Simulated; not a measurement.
# O9Re2Na2Ca3, r2SCAN: a self-consistent calculation at fixed positions

Program: an electronic-structure code (development build), plane waves with its own PAW datasets. The cell is a known structure type with other elements put in, at an estimated volume. It was generated, and needn't be a real material.

## Input

Lengths are in Å, energies in eV and positions fractional. Keys for the starting density, mixing and convergence are left out.

```yaml
crystal:
  lattice:
    - [2.867399, 4.966481, 0.0]
    - [-2.867399, 4.966481, 0.0]
    - [-2.867399, 1.65549, 7.893162]
  atoms:
    - { symbol: O, position: [0.1574, 0.0548, 0.312] }
    - { symbol: O, position: [0.7878, 0.8454, 0.312] }
    - { symbol: O, position: [0.3668, 0.4758, 0.312] }
    - { symbol: O, position: [0.2122, 0.9452, 0.688] }
    - { symbol: O, position: [0.6332, 0.1546, 0.688] }
    - { symbol: O, position: [0.8426, 0.5242, 0.688] }
    - { symbol: O, position: [0.2617, 0.7383, 0.0] }
    - { symbol: O, position: [0.0, 0.2617, 0.0] }
    - { symbol: O, position: [0.7383, 0.0, 0.0] }
    - { symbol: Re, position: [0.06481, 0.87038, 0.19443] }
    - { symbol: Re, position: [0.93519, 0.12962, 0.80557] }
    - { symbol: Na, position: [0.202, 0.596, 0.606] }
    - { symbol: Na, position: [0.798, 0.404, 0.394] }
    - { symbol: Ca, position: [0.36845, 0.2631, 0.10535] }
    - { symbol: Ca, position: [0.63155, 0.7369, 0.89465] }
    - { symbol: Ca, position: [0.5, 0.0, 0.5] }
kpoints:
  mp_grid: { grid: [4, 4, 3], shift: [0.0, 0.5, 0.5] }
magnetization:
  spin_polarized: false
scf:
  occupations: { method: gaussian, width: 0.0209 }
  lower_state_search: "off"
hamiltonian:
  pseudopotentials: { kind: paw }
  xc: r2scan
basis:
  ecutwfc: 500
```

## Result

- Free energy: -35330.9136 eV per cell, -2208.1821 eV per atom (its zero depends on the PAW datasets)
- Energy extrapolated to zero smearing: -35330.9128 eV per cell
- Valence electrons: 132
- k-points at the start of the run: 16
- Spin: not polarised

Electrons near each atom are the smooth valence density's integral over a sphere (radii in Å: O 0.95, Re 1.40, Na 1.40, Ca 1.40). The spheres may overlap, only waves up to 11 Å⁻¹ are summed, and the values aren't ionic charges.

| Atom | Electrons |
|---|---|
| O 1 | 5.72 |
| O 2 | 5.72 |
| O 3 | 5.72 |
| O 4 | 5.72 |
| O 5 | 5.72 |
| O 6 | 5.72 |
| O 7 | 5.71 |
| O 8 | 5.71 |
| O 9 | 5.71 |
| Re 10 | 14.06 |
| Re 11 | 14.06 |
| Na 12 | 8.31 |
| Na 13 | 8.31 |
| Ca 14 | 8.61 |
| Ca 15 | 8.61 |
| Ca 16 | 8.60 |

Long-wave Fourier components of the smooth valence density, as its integral over the cell times exp(-iG·r), in electrons:

| h k l | d, Å | Re | Im |
|---|---|---|---|
| 0 0 1 | 7.893 | 5.21 | 0.00 |
| 0 1 1 | 4.861 | 13.6 | 0.00 |
| 1 0 0 | 4.861 | 13.6 | 0.00 |
| 1 1 0 | 4.861 | 13.6 | 0.00 |
| 0 1 0 | 4.580 | 19.1 | 0.00 |
| 1 0 -1 | 4.580 | 19.1 | 0.00 |
| 1 1 1 | 4.580 | 19.1 | 0.00 |
| 0 0 2 | 3.947 | -8.37 | 0.00 |
| 0 1 2 | 3.805 | -4.46 | 0.00 |
| 1 0 1 | 3.805 | -4.46 | 0.00 |
| 1 1 -1 | 3.805 | -4.46 | 0.00 |
| 0 1 -1 | 3.427 | 5.71 | 0.00 |
| 1 0 -2 | 3.427 | 5.71 | 0.00 |
| 1 1 2 | 3.427 | 5.71 | 0.00 |

This state isn't known to be the ground state.
